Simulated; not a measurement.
# O8BrGdBi2C2Cl2Pb2, PBE: a self-consistent calculation at fixed positions

Program: an electronic-structure code (development build), plane waves with its own PAW datasets. The cell is a stack of two films. It was generated, and needn't be a real material.

## Input

Lengths are in Å, energies in eV and positions fractional. Keys for the starting density, mixing and convergence are left out.

```yaml
crystal:
  lattice:
    - [9.468771, 0.039486, -0.003258]
    - [0.120825, -4.137533, -0.004642]
    - [-0.003121, 0.010149, 9.085252]
  atoms:
    - { symbol: O, position: [0.210424, 0.984488, 0.307411] }
    - { symbol: O, position: [0.206727, 0.483062, 0.110025] }
    - { symbol: O, position: [0.504382, 0.970889, 0.318729] }
    - { symbol: O, position: [0.501716, 0.448505, 0.112457] }
    - { symbol: Br, position: [0.860351, 0.963989, 0.101388] }
    - { symbol: Gd, position: [0.349151, 0.96492, 0.095764] }
    - { symbol: Bi, position: [0.077116, 0.450687, 0.321776] }
    - { symbol: Bi, position: [0.61865, 0.491501, 0.314222] }
    - { symbol: C, position: [0.042777, 0.722471, 0.533873] }
    - { symbol: C, position: [0.053001, 0.994545, 0.891435] }
    - { symbol: Cl, position: [0.447761, 0.636074, 0.838126] }
    - { symbol: Cl, position: [0.65782, 0.086072, 0.574329] }
    - { symbol: O, position: [0.156777, 0.70993, 0.609865] }
    - { symbol: O, position: [0.925132, 0.570171, 0.545209] }
    - { symbol: O, position: [0.929526, 0.059231, 0.80666] }
    - { symbol: O, position: [0.157452, 0.182683, 0.88055] }
    - { symbol: Pb, position: [0.313633, 0.121964, 0.587959] }
    - { symbol: Pb, position: [0.774232, 0.576273, 0.82817] }
kpoints:
  mp_grid: { grid: [2, 4, 2], shift: [0.5, 0.0, 0.0] }
magnetization:
  spin_polarized: false
scf:
  occupations: { method: fermi_dirac }
  lower_state_search: "off"
hamiltonian:
  pseudopotentials: { kind: paw }
  xc: pbe
basis:
  ecutwfc: 420
```

## Result

- Free energy: -67911.1171 eV per cell, -3772.8398 eV per atom (its zero depends on the PAW datasets)
- Energy extrapolated to zero smearing: -67910.6644 eV per cell
- Valence electrons: 153
- k-points at the start of the run: 8
- Spin: not polarised

Electrons near each atom are the smooth valence density's integral over a sphere (radii in Å: O 0.95, Br 1.40, Gd 1.40, Bi 1.40, C 1.06, Cl 1.28, Pb 1.40). The spheres may overlap, only waves up to 11 Å⁻¹ are summed, and the values aren't ionic charges.

| Atom | Electrons |
|---|---|
| O 1 | 5.53 |
| O 2 | 5.50 |
| O 3 | 5.54 |
| O 4 | 5.55 |
| Br 5 | 6.02 |
| Gd 6 | 15.66 |
| Bi 7 | 12.71 |
| Bi 8 | 12.64 |
| C 9 | 5.13 |
| C 10 | 4.58 |
| Cl 11 | 6.18 |
| Cl 12 | 6.17 |
| O 13 | 5.90 |
| O 14 | 5.82 |
| O 15 | 5.71 |
| O 16 | 5.81 |
| Pb 17 | 11.74 |
| Pb 18 | 11.71 |

Long-wave Fourier components of the smooth valence density, as its integral over the cell times exp(-iG·r), in electrons:

| h k l | d, Å | Re | Im |
|---|---|---|---|
| 1 0 0 | 9.466 | -1.19 | -19.4 |
| 0 0 1 | 9.085 | 0.27 | -12.2 |
| 1 0 -1 | 6.557 | 5.36 | -16.1 |
| 1 0 1 | 6.553 | -17.8 | 11.4 |
| 2 0 0 | 4.733 | -4.38 | -3.88 |
| 0 0 2 | 4.543 | -8.82 | -1.85 |
| 2 0 -1 | 4.199 | 11.7 | 29.3 |
| 2 0 1 | 4.196 | -20.0 | 8.92 |
| 0 1 0 | 4.138 | -0.02 | 1.92 |
| 1 0 -2 | 4.096 | 21.6 | -20.8 |
| 1 0 2 | 4.094 | -18.2 | 1.96 |
| 1 1 0 | 3.827 | -11.9 | -18.5 |
| 0 1 -1 | 3.769 | 8.41 | -4.28 |
| 0 1 1 | 3.763 | 2.76 | 6.95 |

This state isn't known to be the ground state.
